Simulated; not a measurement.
# Sc2Sr2Bi4, r2SCAN: a self-consistent calculation at fixed positions

Program: an electronic-structure code (development build), plane waves with its own PAW datasets. The cell is a known structure type with other elements put in, then strained and with its atoms displaced. It was generated, and needn't be a real material.

## Input

Lengths are in Å, energies in eV and positions fractional. Keys for the starting density, mixing and convergence are left out.

```yaml
crystal:
  lattice:
    - [-0.014634, 4.585864, 0.01584]
    - [4.653911, -0.014634, -0.052674]
    - [2.452647, 2.245616, -11.679048]
  atoms:
    - { symbol: Sc, position: [0.740636, 0.26443, 0.4978] }
    - { symbol: Sc, position: [0.238466, 0.738172, 0.499953] }
    - { symbol: Sr, position: [0.116793, 0.09784, 0.770287] }
    - { symbol: Sr, position: [0.896214, 0.86462, 0.230888] }
    - { symbol: Bi, position: [0.319936, 0.338592, 0.34566] }
    - { symbol: Bi, position: [0.690843, 0.692031, 0.65846] }
    - { symbol: Bi, position: [0.48885, 0.959648, 0.995822] }
    - { symbol: Bi, position: [0.016737, 0.503169, 0.002462] }
kpoints:
  mp_grid: { grid: [4, 4, 2], shift: [0.5, 0.5, 0.5] }
magnetization:
  spin_polarized: false
scf:
  occupations: { method: fermi_dirac }
  lower_state_search: "off"
hamiltonian:
  pseudopotentials: { kind: paw }
  xc: r2scan
basis:
  ecutwfc: 500
```

## Result

- Free energy: -61041.3936 eV per cell, -7630.1742 eV per atom (its zero depends on the PAW datasets)
- Energy extrapolated to zero smearing: -61041.2904 eV per cell
- Valence electrons: 102
- k-points at the start of the run: 16
- Spin: not polarised

Electrons near each atom are the smooth valence density's integral over a sphere (radii in Å: Sc 1.40, Sr 1.40, Bi 1.40). The spheres may overlap, only waves up to 11 Å⁻¹ are summed, and the values aren't ionic charges.

| Atom | Electrons |
|---|---|
| Sc 1 | 9.53 |
| Sc 2 | 9.53 |
| Sr 3 | 8.02 |
| Sr 4 | 8.01 |
| Bi 5 | 13.13 |
| Bi 6 | 13.10 |
| Bi 7 | 12.90 |
| Bi 8 | 12.89 |

Long-wave Fourier components of the smooth valence density, as its integral over the cell times exp(-iG·r), in electrons:

| h k l | d, Å | Re | Im |
|---|---|---|---|
| 0 0 1 | 11.658 | -5.93 | 0.21 |
| 0 0 2 | 5.829 | 18.7 | 0.88 |
| 0 1 1 | 4.583 | -0.20 | 5.86 |
| 0 1 0 | 4.543 | -1.76 | 5.15 |
| 1 0 0 | 4.505 | 1.54 | -2.05 |
| 1 0 1 | 4.494 | -2.48 | -2.27 |
| 0 1 2 | 4.033 | 12.1 | 0.34 |
| 1 0 -1 | 3.961 | 13.3 | -1.55 |
| 0 1 -1 | 3.953 | 14.4 | -0.24 |
| 1 0 2 | 3.938 | 13.1 | -3.48 |
| 0 0 3 | 3.886 | 19.9 | -0.74 |
| 0 1 3 | 3.332 | -19.4 | 3.93 |
| 1 0 -2 | 3.281 | -21.0 | -0.35 |
| 1 -1 0 | 3.276 | -3.20 | 0.79 |

This state isn't known to be the ground state.
